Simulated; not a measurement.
# Ga2Te4Si2, a composed functional: a self-consistent calculation at fixed positions

Program: an electronic-structure code (development build), plane waves with its own PAW datasets. The cell is a known structure type with other elements put in, at an estimated volume, with no exact symmetry. It was generated, and needn't be a real material.

## Input

Lengths are in Å, energies in eV and positions fractional. Keys for the starting density, mixing and convergence are left out.

```yaml
crystal:
  lattice:
    - [0.00251872, -0.14111761, 6.6990956]
    - [4.10552985, -4.19247138, 3.4377276]
    - [4.01517543, 4.10463468, -3.43463521]
  atoms:
    - { symbol: Ga, position: [0.728233, 0.477783, 0.48129] }
    - { symbol: Ga, position: [0.265055, 0.506492, 0.517578] }
    - { symbol: Te, position: [0.666662, 0.503444, 0.832448] }
    - { symbol: Te, position: [0.158719, 0.178794, 0.506756] }
    - { symbol: Te, position: [0.293754, 0.502967, 0.133678] }
    - { symbol: Te, position: [0.850393, 0.797989, 0.512225] }
    - { symbol: Si, position: [0.308502, 0.965256, 0.035269] }
    - { symbol: Si, position: [0.749594, 0.988161, 0.957748] }
kpoints:
  mp_grid: { grid: [4, 3, 3], shift: [0.0, 0.0, 0.5] }
magnetization:
  spin_polarized: false
scf:
  occupations: { method: fermi_dirac, width: 0.0295 }
  lower_state_search: "off"
hamiltonian:
  pseudopotentials: { kind: paw }
  xc: { exchange: { b88: 0.78, rpbe: 0.22 }, correlation: pbe }
basis:
  ecutwfc: 420
```

## Result

- Free energy: -36851.6242 eV per cell, -4606.4530 eV per atom (its zero depends on the PAW datasets)
- Energy extrapolated to zero smearing: -36851.6164 eV per cell
- Valence electrons: 98
- k-points at the start of the run: 19
- Spin: not polarised

Electrons near each atom are the smooth valence density's integral over a sphere (radii in Å: Ga 1.40, Te 1.40, Si 1.40). The spheres may overlap, only waves up to 11 Å⁻¹ are summed, and the values aren't ionic charges.

| Atom | Electrons |
|---|---|
| Ga 1 | 12.29 |
| Ga 2 | 12.38 |
| Te 3 | 14.22 |
| Te 4 | 14.17 |
| Te 5 | 14.11 |
| Te 6 | 14.20 |
| Si 7 | 2.58 |
| Si 8 | 2.58 |

Long-wave Fourier components of the smooth valence density, as its integral over the cell times exp(-iG·r), in electrons:

| h k l | d, Å | Re | Im |
|---|---|---|---|
| 0 1 0 | 5.815 | -34.7 | 0.91 |
| 0 0 1 | 5.691 | -28.8 | 3.30 |
| 1 1 -1 | 5.284 | -0.09 | 1.44 |
| 1 1 0 | 5.165 | -0.55 | 0.73 |
| 1 0 -1 | 5.165 | -0.52 | -0.23 |
| 1 0 0 | 5.069 | 1.22 | -1.57 |
| 0 1 -1 | 4.075 | 2.74 | 2.02 |
| 0 1 1 | 4.060 | 1.48 | 0.37 |
| 2 1 -1 | 3.347 | 19.8 | 2.99 |
| 1 2 -1 | 3.274 | 33.7 | 3.65 |
| 1 2 0 | 3.241 | -32.7 | -3.57 |
| 1 1 -2 | 3.229 | -30.9 | 0.15 |
| 1 0 -2 | 3.197 | 33.0 | -0.89 |
| 1 -1 -1 | 3.189 | -27.9 | 0.36 |

This state isn't known to be the ground state.
